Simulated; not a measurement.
# Ge2Si2SrBi2K2S4, PBE: a self-consistent calculation at fixed positions

Program: an electronic-structure code (development build), plane waves with its own PAW datasets. The cell is a stack of two films. It was generated, and needn't be a real material.

## Input

Lengths are in Å, energies in eV and positions fractional. Keys for the starting density, mixing and convergence are left out.

```yaml
crystal:
  lattice:
    - [4.107233, 0.001236, 0.00044]
    - [-2.051185, 8.077777, -0.001437]
    - [0.001153, -0.001623, 10.774238]
  atoms:
    - { symbol: Ge, position: [0.559565, 0.12997, 0.287017] }
    - { symbol: Ge, position: [0.970202, 0.934798, 0.142934] }
    - { symbol: Si, position: [0.669531, 0.329798, 0.08816] }
    - { symbol: Si, position: [0.36185, 0.797756, 0.036619] }
    - { symbol: Sr, position: [0.270991, 0.528148, 0.215734] }
    - { symbol: Bi, position: [0.705014, 0.840815, 0.372146] }
    - { symbol: Bi, position: [0.174882, 0.768824, 0.710491] }
    - { symbol: K, position: [0.417292, 0.32144, 0.534915] }
    - { symbol: K, position: [0.86239, 0.239161, 0.889785] }
    - { symbol: S, position: [0.786836, 0.0114, 0.61322] }
    - { symbol: S, position: [0.218681, 0.93185, 0.944087] }
    - { symbol: S, position: [0.07434, 0.623036, 0.470685] }
    - { symbol: S, position: [0.575516, 0.568269, 0.782697] }
kpoints:
  mp_grid: { grid: [5, 3, 2], shift: [0.5, 0.0, 0.5] }
magnetization:
  spin_polarized: false
scf:
  occupations: { method: fermi_dirac, width: 0.1015 }
  lower_state_search: "off"
hamiltonian:
  pseudopotentials: { kind: paw }
  xc: pbe
basis:
  ecutwfc: 420
```

## Result

- Free energy: -44880.6437 eV per cell, -3452.3572 eV per atom (its zero depends on the PAW datasets)
- Energy extrapolated to zero smearing: -44880.5500 eV per cell
- Valence electrons: 118
- k-points at the start of the run: 15
- Spin: not polarised

Electrons near each atom are the smooth valence density's integral over a sphere (radii in Å: Ge 1.40, Si 1.40, Sr 1.40, Bi 1.40, K 1.40, S 1.32). The spheres may overlap, only waves up to 11 Å⁻¹ are summed, and the values aren't ionic charges.

| Atom | Electrons |
|---|---|
| Ge 1 | 12.68 |
| Ge 2 | 12.93 |
| Si 3 | 3.08 |
| Si 4 | 4.23 |
| Sr 5 | 8.12 |
| Bi 6 | 12.75 |
| Bi 7 | 12.61 |
| K 8 | 7.85 |
| K 9 | 7.95 |
| S 10 | 5.15 |
| S 11 | 5.88 |
| S 12 | 5.24 |
| S 13 | 5.22 |

Long-wave Fourier components of the smooth valence density, as its integral over the cell times exp(-iG·r), in electrons:

| h k l | d, Å | Re | Im |
|---|---|---|---|
| 0 0 1 | 10.774 | -4.49 | -14.6 |
| 0 1 0 | 8.078 | 19.2 | 14.6 |
| 0 1 -1 | 6.464 | 9.11 | 7.73 |
| 0 1 1 | 6.462 | 0.09 | -16.5 |
| 0 0 2 | 5.387 | -15.4 | -1.28 |
| 0 1 -2 | 4.483 | -7.66 | -6.69 |
| 0 1 2 | 4.481 | 1.55 | -8.36 |
| 0 2 0 | 4.039 | -5.00 | 8.65 |
| 1 0 0 | 3.981 | -0.53 | 2.80 |
| 1 -1 0 | 3.980 | -3.35 | -0.36 |
| 0 2 -1 | 3.783 | 7.76 | 18.2 |
| 0 2 1 | 3.782 | 7.40 | -11.4 |
| 1 0 1 | 3.735 | 21.8 | 4.58 |
| 1 0 -1 | 3.734 | 2.06 | -10.2 |

This state isn't known to be the ground state.
